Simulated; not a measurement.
# KGdS2, a composed functional: a self-consistent calculation at fixed positions

Program: an electronic-structure code (development build), plane waves with its own PAW datasets. The cell is a known structure type with other elements put in, at an estimated volume. It was generated, and needn't be a real material.

## Input

Lengths are in Å, energies in eV and positions fractional. Keys for the starting density, mixing and convergence are left out.

```yaml
crystal:
  lattice:
    - [2.03598368, 3.52642568, 0.0]
    - [-2.03598368, 3.52642568, 0.0]
    - [-2.03598368, 1.17547154, 7.43188488]
  atoms:
    - { symbol: K, position: [0.0, 0.0, 0.0] }
    - { symbol: Gd, position: [0.5, 0.0, 0.5] }
    - { symbol: S, position: [0.23407, 0.53186, 0.70221] }
    - { symbol: S, position: [0.76593, 0.46814, 0.29779] }
kpoints:
  mp_grid: { grid: [5, 5, 3], shift: [0.0, 0.0, 0.0] }
magnetization:
  spin_polarized: false
scf:
  occupations: { method: methfessel_paxton, width: 0.0532 }
  lower_state_search: "off"
hamiltonian:
  pseudopotentials: { kind: paw }
  xc: { exchange: { rpbe: 0.61, b88: 0.39 }, correlation: pbe }
basis:
  ecutwfc: 420
```

## Result

- Free energy: -12703.2123 eV per cell, -3175.8031 eV per atom (its zero depends on the PAW datasets)
- Energy extrapolated to zero smearing: -12703.2122 eV per cell
- Valence electrons: 39
- k-points at the start of the run: 24
- Spin: not polarised

Electrons near each atom are the smooth valence density's integral over a sphere (radii in Å: K 1.40, Gd 1.40, S 1.32). The spheres may overlap, only waves up to 11 Å⁻¹ are summed, and the values aren't ionic charges.

| Atom | Electrons |
|---|---|
| K 1 | 7.85 |
| Gd 2 | 15.79 |
| S 3 | 5.36 |
| S 4 | 5.36 |

Long-wave Fourier components of the smooth valence density, as its integral over the cell times exp(-iG·r), in electrons:

| h k l | d, Å | Re | Im |
|---|---|---|---|
| 0 0 1 | 7.432 | -11.4 | 0.00 |
| 0 0 2 | 3.716 | 12.2 | 0.00 |
| 1 0 0 | 3.483 | -5.32 | 0.00 |
| 0 1 1 | 3.483 | -5.32 | 0.00 |
| 1 1 0 | 3.483 | -5.32 | 0.00 |
| 0 1 0 | 3.362 | 10.7 | 0.00 |
| 1 0 -1 | 3.362 | 10.7 | 0.00 |
| 1 1 1 | 3.362 | 10.7 | 0.00 |
| 0 1 2 | 2.980 | 20.4 | 0.00 |
| 1 0 1 | 2.980 | 20.4 | 0.00 |
| 1 1 -1 | 2.980 | 20.4 | 0.00 |
| 0 1 -1 | 2.766 | -2.89 | 0.00 |
| 1 0 -2 | 2.766 | -2.89 | 0.00 |
| 1 1 2 | 2.766 | -2.89 | 0.00 |

A later search on this cell and these settings reached a state 1.1 meV per atom lower, so the state above isn't the ground state.
